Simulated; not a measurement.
# Si2Ir2Dy, a composed functional: a self-consistent calculation at fixed positions

Program: an electronic-structure code (development build), plane waves with its own PAW datasets. The cell is a known structure type with other elements put in, then strained and with its atoms displaced. It was generated, and needn't be a real material.

## Input

Lengths are in Å, energies in eV and positions fractional. Keys for the starting density, mixing and convergence are left out.

```yaml
crystal:
  lattice:
    - [-0.008788, 4.190813, 0.008156]
    - [4.116434, -0.008788, 0.029387]
    - [2.018536, 2.081219, -5.111578]
  atoms:
    - { symbol: Si, position: [0.425978, 0.392639, 0.207673] }
    - { symbol: Si, position: [0.647331, 0.600752, 0.73242] }
    - { symbol: Ir, position: [0.768358, 0.265611, 0.560047] }
    - { symbol: Ir, position: [0.256955, 0.817632, 0.453617] }
    - { symbol: Dy, position: [0.03185, 0.949607, 0.999821] }
kpoints:
  mp_grid: { grid: [5, 5, 4], shift: [0.0, 0.5, 0.0] }
magnetization:
  spin_polarized: false
scf:
  occupations: { method: cold, width: 0.2073 }
  lower_state_search: "off"
hamiltonian:
  pseudopotentials: { kind: paw }
  xc: { exchange: b88, correlation: vwn5 }
basis:
  ecutwfc: 420
```

## Result

- Free energy: -36148.5927 eV per cell, -7229.7185 eV per atom (its zero depends on the PAW datasets)
- Energy extrapolated to zero smearing: -36148.5907 eV per cell
- Valence electrons: 62
- k-points at the start of the run: 51
- Spin: not polarised

Electrons near each atom are the smooth valence density's integral over a sphere (radii in Å: Si 1.40, Ir 1.40, Dy 1.40). The spheres may overlap, only waves up to 11 Å⁻¹ are summed, and the values aren't ionic charges.

| Atom | Electrons |
|---|---|
| Si 1 | 3.74 |
| Si 2 | 4.77 |
| Ir 3 | 16.41 |
| Ir 4 | 16.18 |
| Dy 5 | 17.92 |

Long-wave Fourier components of the smooth valence density, as its integral over the cell times exp(-iG·r), in electrons:

| h k l | d, Å | Re | Im |
|---|---|---|---|
| 0 0 1 | 5.130 | -9.51 | 1.26 |
| 1 0 0 | 3.885 | 12.5 | -2.32 |
| 1 0 1 | 3.874 | 2.95 | -1.75 |
| 0 1 0 | 3.839 | 14.9 | 3.50 |
| 0 1 1 | 3.802 | 15.6 | 2.86 |
| 1 -1 0 | 2.943 | -6.04 | -10.4 |
| 1 1 1 | 2.930 | -3.28 | 8.72 |
| 1 0 -1 | 2.655 | 17.3 | -2.86 |
| 0 1 -1 | 2.649 | 3.53 | 5.36 |
| 1 0 2 | 2.645 | 23.4 | -4.00 |
| 0 1 2 | 2.612 | 3.77 | 6.92 |
| 0 0 2 | 2.565 | 22.9 | -1.65 |
| 1 -1 1 | 2.561 | 24.2 | -3.46 |
| 1 1 0 | 2.558 | 27.1 | -4.38 |

This state isn't known to be the ground state.
